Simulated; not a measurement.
# Ba5O12Zn6, r2SCAN: a self-consistent calculation at fixed positions

Program: an electronic-structure code (development build), plane waves with its own PAW datasets. The cell is a crystal's, with a point defect. It was generated, and needn't be a real material.

## Input

Lengths are in Å, energies in eV and positions fractional. Keys for the starting density, mixing and convergence are left out.

```yaml
crystal:
  lattice:
    - [8.934662, 5.155002, 0.015142]
    - [-2.970639, 5.14187, 0.001649]
    - [0.007719, 0.006634, 6.833033]
  atoms:
    - { symbol: Ba, position: [0.668838, 0.320887, 0.33376] }
    - { symbol: Ba, position: [0.996265, 0.33995, 0.672012] }
    - { symbol: Ba, position: [0.494942, 0.851337, 0.670081] }
    - { symbol: Ba, position: [0.323404, 0.331906, 0.005475] }
    - { symbol: Ba, position: [0.824109, 0.821708, 0.993352] }
    - { symbol: O, position: [0.349976, 0.757637, 0.047467] }
    - { symbol: O, position: [0.844512, 0.265319, 0.029058] }
    - { symbol: O, position: [0.445805, 0.147549, 0.378394] }
    - { symbol: O, position: [0.938401, 0.636662, 0.377676] }
    - { symbol: O, position: [0.207451, 0.085633, 0.710093] }
    - { symbol: O, position: [0.707005, 0.597922, 0.714007] }
    - { symbol: O, position: [0.056287, 0.634357, 0.972787] }
    - { symbol: O, position: [0.563986, 0.135338, 0.970176] }
    - { symbol: O, position: [0.289181, 0.589907, 0.635905] }
    - { symbol: O, position: [0.79481, 0.086525, 0.618728] }
    - { symbol: O, position: [0.150134, 0.260068, 0.296062] }
    - { symbol: O, position: [0.649675, 0.768088, 0.299336] }
    - { symbol: Zn, position: [0.203926, 0.778705, 0.844728] }
    - { symbol: Zn, position: [0.716162, 0.285969, 0.831235] }
    - { symbol: Zn, position: [0.001176, 0.410023, 0.162723] }
    - { symbol: Zn, position: [0.49781, 0.914797, 0.167112] }
    - { symbol: Zn, position: [0.29202, 0.274323, 0.492507] }
    - { symbol: Zn, position: [0.793819, 0.792344, 0.503827] }
kpoints:
  mp_grid: { grid: [2, 3, 3], shift: [0.0, 0.0, 0.0] }
magnetization:
  spin_polarized: false
scf:
  occupations: { method: gaussian, width: 0.0592 }
  lower_state_search: "off"
hamiltonian:
  pseudopotentials: { kind: paw }
  xc: r2scan
total_charge: 2
basis:
  ecutwfc: 500
```

## Result

- Free energy: -56622.7059 eV per cell, -2461.8568 eV per atom (its zero depends on the PAW datasets)
- Energy extrapolated to zero smearing: -56622.6674 eV per cell
- Valence electrons: 192
- k-points at the start of the run: 10
- Spin: not polarised

Electrons near each atom are the smooth valence density's integral over a sphere (radii in Å: Ba 1.40, O 0.95, Zn 1.40). The spheres may overlap, only waves up to 11 Å⁻¹ are summed, and the values aren't ionic charges.

| Atom | Electrons |
|---|---|
| Ba 1 | 7.36 |
| Ba 2 | 7.35 |
| Ba 3 | 7.34 |
| Ba 4 | 7.35 |
| Ba 5 | 7.35 |
| O 6 | 5.55 |
| O 7 | 5.64 |
| O 8 | 5.63 |
| O 9 | 5.52 |
| O 10 | 5.55 |
| O 11 | 5.62 |
| O 12 | 5.61 |
| O 13 | 5.61 |
| O 14 | 5.51 |
| O 15 | 5.64 |
| O 16 | 5.51 |
| O 17 | 5.60 |
| Zn 18 | 11.52 |
| Zn 19 | 11.72 |
| Zn 20 | 11.52 |
| Zn 21 | 11.59 |
| Zn 22 | 11.53 |
| Zn 23 | 11.72 |

Long-wave Fourier components of the smooth valence density, as its integral over the cell times exp(-iG·r), in electrons:

| h k l | d, Å | Re | Im |
|---|---|---|---|
| 1 0 0 | 10.315 | -3.27 | 8.15 |
| 0 0 1 | 6.833 | 4.99 | 6.18 |
| 0 1 0 | 5.938 | -2.12 | -6.69 |
| 1 0 1 | 5.704 | 5.66 | 0.74 |
| 1 0 -1 | 5.689 | -0.77 | -8.24 |
| 2 0 0 | 5.158 | -23.5 | 5.87 |
| 1 -1 0 | 5.148 | -23.5 | 6.51 |
| 1 1 0 | 5.145 | -32.9 | 0.03 |
| 0 1 1 | 4.483 | -6.61 | 5.48 |
| 0 1 -1 | 4.481 | 3.87 | 1.67 |
| 2 0 1 | 4.122 | 18.9 | -40.1 |
| 1 1 1 | 4.114 | 20.1 | 33.3 |
| 1 -1 1 | 4.114 | -33.5 | -2.47 |
| 2 0 -1 | 4.111 | 11.4 | 28.3 |

This state isn't known to be the ground state.
